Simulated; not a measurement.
# O2SeC3H8, a composed functional: a self-consistent calculation at fixed positions

Program: an electronic-structure code (development build), plane waves with its own PAW datasets. The system is an isolated atom, molecule or cluster in a periodic box.

## Input

Lengths are in Å, energies in eV and positions fractional. Keys for the starting density, mixing and convergence are left out.

```yaml
crystal:
  lattice:
    - [13.759819, 0.0, 0.0]
    - [0.0, 14.274886, 0.0]
    - [0.0, 0.0, 14.033409]
  atoms:
    - { symbol: O, position: [0.622853324, 0.390066469, 0.384329291] }
    - { symbol: Se, position: [0.573064601, 0.514460219, 0.364395552] }
    - { symbol: C, position: [0.497322321, 0.513642941, 0.49485619] }
    - { symbol: C, position: [0.416100505, 0.444621204, 0.479399481] }
    - { symbol: C, position: [0.560404107, 0.479604381, 0.56418999] }
    - { symbol: O, position: [0.47299415, 0.60131074, 0.502869836] }
    - { symbol: H, position: [0.579167783, 0.358231368, 0.410686149] }
    - { symbol: H, position: [0.373616302, 0.469523562, 0.414709356] }
    - { symbol: H, position: [0.371640917, 0.443785879, 0.547001201] }
    - { symbol: H, position: [0.440801966, 0.377863764, 0.460740494] }
    - { symbol: H, position: [0.523112562, 0.484142968, 0.635604448] }
    - { symbol: H, position: [0.628359083, 0.536866863, 0.575486893] }
    - { symbol: H, position: [0.58450916, 0.41183445, 0.554995411] }
    - { symbol: H, position: [0.528707687, 0.641768632, 0.513508239] }
kpoints:
  mp_grid: { grid: [1, 1, 1], shift: [0.0, 0.0, 0.0] }
magnetization:
  spin_polarized: false
scf:
  occupations: { method: fermi_dirac }
  lower_state_search: "off"
hamiltonian:
  pseudopotentials: { kind: paw }
  xc: { exchange: r2scan, correlation: pbesol }
basis:
  ecutwfc: 500
```

## Result

- Free energy: -7507.9560 eV per cell, -536.2826 eV per atom (its zero depends on the PAW datasets)
- Energy extrapolated to zero smearing: -7507.9560 eV per cell
- Valence electrons: 48
- k-points at the start of the run: 1
- Spin: not polarised

Electrons near each atom are the smooth valence density's integral over a sphere (radii in Å: O 0.95, Se 1.40, C 1.06, H 0.66). The spheres may overlap, only waves up to 11 Å⁻¹ are summed, and the values aren't ionic charges.

| Atom | Electrons |
|---|---|
| O 1 | 5.94 |
| Se 2 | 15.11 |
| C 3 | 5.17 |
| C 4 | 4.66 |
| C 5 | 4.77 |
| O 6 | 6.16 |
| H 7 | 1.47 |
| H 8 | 0.83 |
| H 9 | 0.84 |
| H 10 | 0.94 |
| H 11 | 0.84 |
| H 12 | 0.72 |
| H 13 | 0.96 |
| H 14 | 1.04 |

Long-wave Fourier components of the smooth valence density, as its integral over the cell times exp(-iG·r), in electrons:

| h k l | d, Å | Re | Im |
|---|---|---|---|
| 0 1 0 | 14.275 | -43.0 | -1.96 |
| 0 0 1 | 14.033 | -38.9 | -14.3 |
| 1 0 0 | 13.760 | -41.4 | 9.78 |
| 0 1 1 | 10.007 | 32.6 | 14.1 |
| 0 1 -1 | 10.007 | 36.6 | -11.7 |
| 1 1 0 | 9.907 | 39.2 | -8.25 |
| 1 -1 0 | 9.907 | 35.2 | -9.30 |
| 1 0 1 | 9.825 | 40.3 | 5.70 |
| 1 0 -1 | 9.825 | 27.2 | -17.7 |
| 1 1 1 | 8.093 | -36.0 | -6.57 |
| 1 1 -1 | 8.093 | -27.0 | 17.3 |
| 1 -1 1 | 8.093 | -35.6 | -4.05 |
| 1 -1 -1 | 8.093 | -21.6 | 14.8 |
| 0 2 0 | 7.137 | 30.6 | 2.64 |

This state isn't known to be the ground state.
